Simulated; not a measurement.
# H8Ca4, r2SCAN: a self-consistent calculation at fixed positions

Program: an electronic-structure code (development build), plane waves with its own PAW datasets. The cell is disordered. It was generated, and needn't be a real material.

## Input

Lengths are in Å, energies in eV and positions fractional. Keys for the starting density, mixing and convergence are left out.

```yaml
crystal:
  lattice:
    - [5.542547, -0.495737, -0.359711]
    - [-0.463868, 5.075937, -0.50891]
    - [-0.968465, -0.474051, 5.365259]
  atoms:
    - { symbol: H, position: [0.03222, 0.815552, 0.547236] }
    - { symbol: H, position: [0.8056, 0.621062, 0.551702] }
    - { symbol: H, position: [0.430895, 0.320958, 0.995915] }
    - { symbol: H, position: [0.265261, 0.938446, 0.51406] }
    - { symbol: Ca, position: [0.591018, 0.117067, 0.36564] }
    - { symbol: Ca, position: [0.296287, 0.530577, 0.614727] }
    - { symbol: Ca, position: [0.010033, 0.113864, 0.889862] }
    - { symbol: Ca, position: [0.811058, 0.619663, 0.137383] }
    - { symbol: H, position: [0.013275, 0.029778, 0.447318] }
    - { symbol: H, position: [0.604611, 0.187802, 0.935027] }
    - { symbol: H, position: [0.728088, 0.475395, 0.705966] }
    - { symbol: H, position: [0.50949, 0.869602, 0.959253] }
kpoints:
  mp_grid: { grid: [4, 4, 4], shift: [0.5, 0.5, 0.0] }
magnetization:
  spin_polarized: false
scf:
  occupations: { method: fermi_dirac }
  lower_state_search: "off"
hamiltonian:
  pseudopotentials: { kind: paw }
  xc: r2scan
basis:
  ecutwfc: 500
```

## Result

- Free energy: -7411.9592 eV per cell, -617.6633 eV per atom (its zero depends on the PAW datasets)
- Energy extrapolated to zero smearing: -7411.9064 eV per cell
- Valence electrons: 48
- k-points at the start of the run: 32
- Spin: not polarised

Electrons near each atom are the smooth valence density's integral over a sphere (radii in Å: H 0.66, Ca 1.40). The spheres may overlap, only waves up to 11 Å⁻¹ are summed, and the values aren't ionic charges.

| Atom | Electrons |
|---|---|
| H 1 | 0.65 |
| H 2 | 0.58 |
| H 3 | 0.64 |
| H 4 | 0.63 |
| Ca 5 | 8.53 |
| Ca 6 | 8.47 |
| Ca 7 | 8.48 |
| Ca 8 | 8.60 |
| H 9 | 0.63 |
| H 10 | 0.60 |
| H 11 | 0.65 |
| H 12 | 0.64 |

Long-wave Fourier components of the smooth valence density, as the integral over the cell of the density times exp(-iG·r), in electrons:

| h k l | d, Å | Re | Im |
|---|---|---|---|
| 1 0 0 | 5.293 | 1.21 | 4.39 |
| 0 0 1 | 5.198 | -0.95 | 0.08 |
| 0 1 0 | 4.927 | -0.55 | -2.96 |
| 1 0 -1 | 4.334 | -2.95 | 1.78 |
| 1 -1 0 | 4.080 | 1.97 | 0.17 |
| 0 1 -1 | 4.038 | -0.24 | 1.38 |
| 1 0 1 | 3.294 | 16.8 | 9.99 |
| 1 1 0 | 3.267 | 0.90 | 3.76 |
| 1 1 -1 | 3.255 | -4.41 | -20.6 |
| 1 -1 -1 | 3.254 | 17.1 | -8.25 |
| 0 1 1 | 3.244 | 3.06 | -2.34 |
| 1 -1 1 | 3.167 | -2.55 | 2.82 |
| 2 0 -1 | 2.664 | 6.19 | 1.38 |
| 2 0 0 | 2.646 | -0.16 | 1.03 |

This state isn't known to be the ground state.
